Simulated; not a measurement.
# In, a composed functional: a self-consistent calculation at fixed positions

Program: an electronic-structure code (development build), plane waves with its own PAW datasets. The system is an isolated atom, molecule or cluster in a periodic box.

## Input

Lengths are in Å, energies in eV and positions fractional. Keys for the starting density, mixing and convergence are left out.

```yaml
crystal:
  lattice:
    - [11.536122, 0.0, 0.0]
    - [0.0, 8.909872, 0.0]
    - [0.0, 0.0, 8.518307]
  atoms:
    - { symbol: In, position: [0.200624, 0.819494, 0.167731] }
kpoints:
  mp_grid: { grid: [1, 1, 1], shift: [0.0, 0.0, 0.0] }
magnetization:
  spin_polarized: false
scf:
  occupations: { method: fermi_dirac }
  lower_state_search: "off"
hamiltonian:
  pseudopotentials: { kind: paw }
  xc: { exchange: { pbe: 0.82, slater: 0.18 }, correlation: pbe }
basis:
  ecutwfc: 420
```

## Result

- Free energy: -5559.8960 eV per cell, -5559.8960 eV per atom (its zero depends on the PAW datasets)
- Energy extrapolated to zero smearing: -5559.7617 eV per cell
- Valence electrons: 13
- k-points at the start of the run: 1
- Spin: not polarised

Electrons near each atom are the smooth valence density's integral over a sphere (radii in Å: In 1.40). The spheres may overlap, only waves up to 11 Å⁻¹ are summed, and the values aren't ionic charges.

| Atom | Electrons |
|---|---|
| In 1 | 11.24 |

Long-wave Fourier components of the smooth valence density, as its integral over the cell times exp(-iG·r), in electrons:

| h k l | d, Å | Re | Im |
|---|---|---|---|
| 1 0 0 | 11.536 | 3.77 | -11.8 |
| 0 1 0 | 8.910 | 5.07 | 10.9 |
| 0 0 1 | 8.518 | 5.89 | -10.4 |
| 1 1 0 | 7.052 | 11.4 | -1.44 |
| 1 -1 0 | 7.052 | -8.41 | -7.78 |
| 1 0 1 | 6.853 | -7.71 | -8.38 |
| 1 0 -1 | 6.853 | 11.1 | -2.34 |
| 0 1 1 | 6.157 | 11.0 | 0.89 |
| 0 1 -1 | 6.157 | -6.42 | 9.04 |
| 2 0 0 | 5.768 | -8.78 | -6.28 |
| 1 1 1 | 5.432 | 4.05 | -9.83 |
| 1 1 -1 | 5.432 | 6.38 | 8.51 |
| 1 -1 1 | 5.432 | -10.1 | 3.21 |
| 1 -1 -1 | 5.432 | 2.42 | -10.4 |

This state isn't known to be the ground state.
